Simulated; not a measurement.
# Al2LuGe2, r2SCAN0: a self-consistent calculation at fixed positions

Program: an electronic-structure code (development build), plane waves with its own PAW datasets. The cell is strained, with displaced atoms. It was generated, and needn't be a real material.

## Input

Lengths are in Å, energies in eV and positions fractional. Keys for the starting density, mixing and convergence are left out.

```yaml
crystal:
  lattice:
    - [4.17792, -0.006495, -0.006035]
    - [-2.094585, 3.636885, 0.021296]
    - [-0.009597, 0.033561, 6.677705]
  atoms:
    - { symbol: Al, position: [0.334295, 0.656535, 0.642056] }
    - { symbol: Al, position: [0.671984, 0.34718, 0.355568] }
    - { symbol: Lu, position: [0.983392, 0.988058, 0.001399] }
    - { symbol: Ge, position: [0.332062, 0.658426, 0.257774] }
    - { symbol: Ge, position: [0.661684, 0.328695, 0.754668] }
kpoints:
  mp_grid: { grid: [3, 3, 2], shift: [0, 0, 0] }
magnetization:
  spin_polarized: false
scf:
  occupations: { method: fermi_dirac, width: 0.02 }
hamiltonian:
  pseudopotentials: { kind: paw }
  xc: r2scan0
basis:
  ecutwfc: 500
```

## Result

The hybrid ran on the mesh above. Its free energy and density were then corrected to a 5×5×3 mesh, by adding the change that an r2SCAN run showed between the two meshes.

- Free energy: -24425.4316 eV per cell, -4885.0863 eV per atom (its zero depends on the PAW datasets)
- Valence electrons: 59
- k-points at the start of the run: 10
- Spin: not polarised

Electrons near each atom are the smooth valence density's integral over a sphere (radii in Å: Al 1.40, Lu 1.40, Ge 1.40). The spheres may overlap, only waves up to 11 Å⁻¹ are summed, and the values aren't ionic charges.

| Atom | Electrons |
|---|---|
| Al 1 | 2.18 |
| Al 2 | 2.16 |
| Lu 3 | 22.78 |
| Ge 4 | 13.35 |
| Ge 5 | 13.32 |

Long-wave Fourier components of the smooth valence density, as its integral over the cell times exp(-iG·r), in electrons:

| h k l | d, Å | Re | Im |
|---|---|---|---|
| 0 0 1 | 6.677 | 19.8 | -0.21 |
| 0 1 0 | 3.634 | 6.86 | 0.99 |
| 1 -1 0 | 3.627 | 7.77 | 0.78 |
| 1 0 0 | 3.617 | 6.93 | 1.77 |
| 0 0 2 | 3.339 | -2.83 | 1.30 |
| 0 1 1 | 3.205 | 34.9 | 1.21 |
| 1 -1 -1 | 3.197 | 1.27 | 0.34 |
| 1 0 1 | 3.184 | 1.55 | 2.03 |
| 0 1 -1 | 3.178 | 1.64 | 0.09 |
| 1 0 -1 | 3.177 | 34.5 | 3.05 |
| 1 -1 1 | 3.177 | 34.8 | -0.70 |
| 0 1 2 | 2.471 | 23.6 | 0.53 |
| 1 -1 -2 | 2.466 | 23.4 | 1.20 |
| 1 0 2 | 2.457 | 23.9 | 0.77 |

This state isn't known to be the ground state.
